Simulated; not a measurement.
# Ba2CaTeO6, BLYP: a self-consistent calculation at fixed positions

Program: an electronic-structure code (development build), plane waves with its own PAW datasets. The cell is strained, with displaced atoms. It was generated, and needn't be a real material.

## Input

Lengths are in Å, energies in eV and positions fractional. Keys for the starting density, mixing and convergence are left out.

```yaml
crystal:
  lattice:
    - [-0.019882, 4.057551, 4.071143]
    - [4.104169, -0.064943, 4.116204]
    - [4.05121, 4.049653, -0.011984]
  atoms:
    - { symbol: Ba, position: [0.2517, 0.262473, 0.250949] }
    - { symbol: Ba, position: [0.752783, 0.73535, 0.768944] }
    - { symbol: Ca, position: [0.002776, 0.002103, 0.974834] }
    - { symbol: Te, position: [0.498495, 0.499287, 0.503878] }
    - { symbol: O, position: [0.718684, 0.267324, 0.268786] }
    - { symbol: O, position: [0.280685, 0.716773, 0.259575] }
    - { symbol: O, position: [0.28036, 0.741019, 0.7314] }
    - { symbol: O, position: [0.713568, 0.271961, 0.726437] }
    - { symbol: O, position: [0.261595, 0.284858, 0.734083] }
    - { symbol: O, position: [0.72488, 0.736034, 0.269011] }
kpoints:
  mp_grid: { grid: [4, 4, 4], shift: [0.5, 0.5, 0.5] }
magnetization:
  spin_polarized: false
scf:
  occupations: { method: fermi_dirac }
  lower_state_search: "off"
hamiltonian:
  pseudopotentials: { kind: paw }
  xc: blyp
basis:
  ecutwfc: 420
```

## Result

- Free energy: -24179.7783 eV per cell, -2417.9778 eV per atom (its zero depends on the PAW datasets)
- Energy extrapolated to zero smearing: -24179.7783 eV per cell
- Valence electrons: 82
- k-points at the start of the run: 32
- Spin: not polarised

Electrons near each atom are the smooth valence density's integral over a sphere (radii in Å: Ba 1.40, Ca 1.40, Te 1.40, O 0.95). The spheres may overlap, only waves up to 11 Å⁻¹ are summed, and the values aren't ionic charges.

| Atom | Electrons |
|---|---|
| Ba 1 | 7.42 |
| Ba 2 | 7.42 |
| Ca 3 | 8.97 |
| Te 4 | 15.97 |
| O 5 | 5.80 |
| O 6 | 5.81 |
| O 7 | 5.82 |
| O 8 | 5.90 |
| O 9 | 5.85 |
| O 10 | 5.81 |

Long-wave Fourier components of the smooth valence density, as its integral over the cell times exp(-iG·r), in electrons:

| h k l | d, Å | Re | Im |
|---|---|---|---|
| 0 1 0 | 4.787 | -10.1 | -0.08 |
| 1 0 0 | 4.717 | -10.2 | -0.35 |
| 0 0 1 | 4.705 | -7.57 | 1.34 |
| 1 1 1 | 4.686 | -7.63 | 0.92 |
| 1 1 0 | 4.099 | 18.4 | 0.58 |
| 0 1 1 | 4.087 | 18.1 | 1.70 |
| 1 0 1 | 4.085 | 18.6 | 1.39 |
| 1 -1 0 | 2.915 | 12.9 | 0.74 |
| 0 1 -1 | 2.914 | 12.5 | 0.08 |
| 1 2 1 | 2.906 | 12.3 | 2.66 |
| 1 0 -1 | 2.883 | 12.3 | -1.07 |
| 2 1 1 | 2.874 | 12.5 | -1.16 |
| 1 1 2 | 2.864 | 11.8 | -0.96 |
| 1 2 0 | 2.489 | 0.16 | -0.77 |

This state isn't known to be the ground state.
